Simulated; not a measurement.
# Pd4Ge2Ca4, PBE: a self-consistent calculation at fixed positions

Program: an electronic-structure code (development build), plane waves with its own PAW datasets. The cell is disordered. It was generated, and needn't be a real material.

## Input

Lengths are in Å, energies in eV and positions fractional. Keys for the starting density, mixing and convergence are left out.

```yaml
crystal:
  lattice:
    - [6.881383, -0.161113, 0.646208]
    - [0.797916, 5.243387, -0.4421]
    - [-0.432062, 0.257452, 6.379309]
  atoms:
    - { symbol: Pd, position: [0.47525, 0.084698, 0.096514] }
    - { symbol: Pd, position: [0.739683, 0.136948, 0.795027] }
    - { symbol: Pd, position: [0.204923, 0.476851, 0.011298] }
    - { symbol: Pd, position: [0.1043, 0.989054, 0.059596] }
    - { symbol: Ge, position: [0.120838, 0.981384, 0.655354] }
    - { symbol: Ge, position: [0.412047, 0.208894, 0.59018] }
    - { symbol: Ca, position: [5.1e-05, 0.494531, 0.59397] }
    - { symbol: Ca, position: [0.799027, 0.978226, 0.376835] }
    - { symbol: Ca, position: [0.792648, 0.472747, 0.137851] }
    - { symbol: Ca, position: [0.39545, 0.68682, 0.381189] }
kpoints:
  mp_grid: { grid: [3, 4, 3], shift: [0.5, 0.0, 0.0] }
magnetization:
  spin_polarized: false
scf:
  occupations: { method: fermi_dirac }
  lower_state_search: "off"
hamiltonian:
  pseudopotentials: { kind: paw }
  xc: pbe
basis:
  ecutwfc: 420
```

## Result

- Free energy: -43749.8347 eV per cell, -4374.9835 eV per atom (its zero depends on the PAW datasets)
- Energy extrapolated to zero smearing: -43749.7273 eV per cell
- Valence electrons: 140
- k-points at the start of the run: 19
- Spin: not polarised

Electrons near each atom are the smooth valence density's integral over a sphere (radii in Å: Pd 1.40, Ge 1.40, Ca 1.40). The spheres may overlap, only waves up to 11 Å⁻¹ are summed, and the values aren't ionic charges.

| Atom | Electrons |
|---|---|
| Pd 1 | 17.19 |
| Pd 2 | 17.24 |
| Pd 3 | 17.17 |
| Pd 4 | 17.21 |
| Ge 5 | 13.05 |
| Ge 6 | 12.86 |
| Ca 7 | 8.55 |
| Ca 8 | 8.66 |
| Ca 9 | 8.54 |
| Ca 10 | 8.55 |

Long-wave Fourier components of the smooth valence density, as its integral over the cell times exp(-iG·r), in electrons:

| h k l | d, Å | Re | Im |
|---|---|---|---|
| 1 0 0 | 6.861 | 5.40 | -16.4 |
| 0 0 1 | 6.387 | 17.6 | 3.22 |
| 0 1 0 | 5.276 | 28.0 | -24.4 |
| 1 0 1 | 4.750 | 1.68 | 1.85 |
| 1 0 -1 | 4.603 | 6.87 | -17.3 |
| 1 1 0 | 4.449 | 3.53 | 18.1 |
| 0 1 -1 | 4.186 | -14.1 | -14.5 |
| 1 -1 0 | 3.959 | -11.7 | -7.98 |
| 0 1 1 | 3.959 | 16.5 | -0.66 |
| 1 1 -1 | 3.698 | 8.11 | -4.88 |
| 1 1 1 | 3.604 | -9.94 | 10.9 |
| 1 -1 1 | 3.461 | -6.28 | -1.74 |
| 2 0 0 | 3.431 | -5.32 | -5.49 |
| 1 -1 -1 | 3.277 | -8.51 | 3.63 |

This state isn't known to be the ground state.
